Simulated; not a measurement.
# Sn4S4, a composed functional: a self-consistent calculation at fixed positions

Program: an electronic-structure code (development build), plane waves with its own PAW datasets. The cell is a known structure type with other elements put in, at an estimated volume. It was generated, and needn't be a real material.

## Input

Lengths are in Å, energies in eV and positions fractional. Keys for the starting density, mixing and convergence are left out.

```yaml
crystal:
  lattice:
    - [4.300722, 0.0, 0.0]
    - [0.0, 11.156806, 0.0]
    - [0.0, 0.0, 4.040365]
  atoms:
    - { symbol: Sn, position: [0.103, 0.118, 0.25] }
    - { symbol: Sn, position: [0.897, 0.882, 0.75] }
    - { symbol: Sn, position: [0.603, 0.382, 0.75] }
    - { symbol: Sn, position: [0.397, 0.618, 0.25] }
    - { symbol: S, position: [0.479, 0.855, 0.25] }
    - { symbol: S, position: [0.521, 0.145, 0.75] }
    - { symbol: S, position: [0.979, 0.645, 0.75] }
    - { symbol: S, position: [0.021, 0.355, 0.25] }
kpoints:
  mp_grid: { grid: [4, 2, 5], shift: [0.0, 0.5, 0.0] }
magnetization:
  spin_polarized: false
scf:
  occupations: { method: fermi_dirac }
  lower_state_search: "off"
hamiltonian:
  pseudopotentials: { kind: paw }
  xc: { exchange: { rpbe: 0.56, pbe: 0.44 }, correlation: lyp }
basis:
  ecutwfc: 420
```

## Result

- Free energy: -27725.1939 eV per cell, -3465.6492 eV per atom (its zero depends on the PAW datasets)
- Energy extrapolated to zero smearing: -27725.1936 eV per cell
- Valence electrons: 80
- k-points at the start of the run: 9
- Spin: not polarised

Electrons near each atom are the smooth valence density's integral over a sphere (radii in Å: Sn 1.40, S 1.32). The spheres may overlap, only waves up to 11 Å⁻¹ are summed, and the values aren't ionic charges.

| Atom | Electrons |
|---|---|
| Sn 1 | 12.08 |
| Sn 2 | 12.08 |
| Sn 3 | 12.08 |
| Sn 4 | 12.08 |
| S 5 | 5.31 |
| S 6 | 5.31 |
| S 7 | 5.31 |
| S 8 | 5.31 |

Long-wave Fourier components of the smooth valence density, as its integral over the cell times exp(-iG·r), in electrons:

| h k l | d, Å | Re | Im |
|---|---|---|---|
| 0 2 0 | 5.578 | -0.58 | 0.00 |
| 1 1 0 | 4.013 | 14.1 | 0.00 |
| 1 -1 0 | 4.013 | 14.1 | 0.00 |
| 1 2 0 | 3.406 | -19.8 | 0.00 |
| 1 -2 0 | 3.406 | 19.8 | 0.00 |
| 0 2 1 | 3.272 | -22.8 | 0.00 |
| 0 2 -1 | 3.272 | 22.8 | 0.00 |
| 1 0 1 | 2.945 | -20.5 | 0.00 |
| 1 0 -1 | 2.945 | 20.5 | 0.00 |
| 1 1 1 | 2.847 | -24.4 | 0.00 |
| 1 1 -1 | 2.847 | 24.4 | 0.00 |
| 1 -1 1 | 2.847 | 24.4 | 0.00 |
| 1 -1 -1 | 2.847 | -24.4 | 0.00 |
| 1 3 0 | 2.813 | -6.06 | 0.00 |

This state isn't known to be the ground state.
